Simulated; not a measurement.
# P8Ba6, PBE: a self-consistent calculation at fixed positions

Program: an electronic-structure code (development build), plane waves with its own PAW datasets. The cell is strained, with displaced atoms. It was generated, and needn't be a real material.

## Input

Lengths are in Å, energies in eV and positions fractional. Keys for the starting density, mixing and convergence are left out.

```yaml
crystal:
  lattice:
    - [-7.43934, -0.052281, 3.072848]
    - [-0.069681, 0.031398, 5.977429]
    - [0.048634, 8.93706, 3.035266]
  atoms:
    - { symbol: P, position: [0.34249, 0.436245, 0.833845] }
    - { symbol: P, position: [0.6985, 0.563746, 0.174047] }
    - { symbol: P, position: [0.249102, 0.980721, 0.322369] }
    - { symbol: P, position: [0.830874, 0.5234, 0.669048] }
    - { symbol: P, position: [0.82899, 0.786144, 0.011494] }
    - { symbol: P, position: [0.203468, 0.649562, 0.946122] }
    - { symbol: P, position: [0.635321, 0.913074, 0.517063] }
    - { symbol: P, position: [0.331833, 0.143957, 0.490573] }
    - { symbol: Ba, position: [0.521777, 0.08957, 0.160474] }
    - { symbol: Ba, position: [0.500873, 0.822975, 0.827704] }
    - { symbol: Ba, position: [0.010897, 0.900231, 0.62937] }
    - { symbol: Ba, position: [0.006472, 0.540555, 0.3537] }
    - { symbol: Ba, position: [0.037425, 0.250107, 0.980933] }
    - { symbol: Ba, position: [0.511068, 0.539878, 0.453227] }
kpoints:
  mp_grid: { grid: [3, 4, 2], shift: [0.5, 0.5, 0.5] }
magnetization:
  spin_polarized: false
scf:
  occupations: { method: fermi_dirac }
  lower_state_search: "off"
hamiltonian:
  pseudopotentials: { kind: paw }
  xc: pbe
basis:
  ecutwfc: 420
```

## Result

- Free energy: -41751.8639 eV per cell, -2982.2760 eV per atom (its zero depends on the PAW datasets)
- Energy extrapolated to zero smearing: -41751.8142 eV per cell
- Valence electrons: 100
- k-points at the start of the run: 12
- Spin: not polarised

Electrons near each atom are the smooth valence density's integral over a sphere (radii in Å: P 1.39, Ba 1.40). The spheres may overlap, only waves up to 11 Å⁻¹ are summed, and the values aren't ionic charges.

| Atom | Electrons |
|---|---|
| P 1 | 5.01 |
| P 2 | 4.70 |
| P 3 | 4.68 |
| P 4 | 4.51 |
| P 5 | 4.59 |
| P 6 | 4.98 |
| P 7 | 4.66 |
| P 8 | 4.60 |
| Ba 9 | 7.54 |
| Ba 10 | 7.47 |
| Ba 11 | 7.42 |
| Ba 12 | 7.45 |
| Ba 13 | 7.42 |
| Ba 14 | 7.55 |

Long-wave Fourier components of the smooth valence density, as its integral over the cell times exp(-iG·r), in electrons:

| h k l | d, Å | Re | Im |
|---|---|---|---|
| 0 0 1 | 8.920 | -2.24 | -0.61 |
| 1 0 0 | 7.402 | -3.51 | -1.87 |
| 1 0 -1 | 5.749 | 0.31 | -3.69 |
| 1 0 1 | 5.644 | 3.86 | 2.53 |
| 1 1 1 | 5.336 | -4.50 | 7.54 |
| 1 1 0 | 5.327 | -13.3 | -5.67 |
| 0 1 1 | 5.279 | -6.06 | -2.49 |
| 0 1 0 | 5.229 | -1.73 | 9.61 |
| 0 0 2 | 4.460 | 7.56 | 5.25 |
| 1 1 2 | 4.078 | 6.55 | 0.87 |
| 0 1 2 | 4.071 | -2.99 | -13.7 |
| 1 1 -1 | 4.066 | -3.29 | -6.88 |
| 0 1 -1 | 4.003 | 6.54 | -4.56 |
| 1 0 -2 | 3.852 | -8.40 | 1.70 |

This state isn't known to be the ground state.
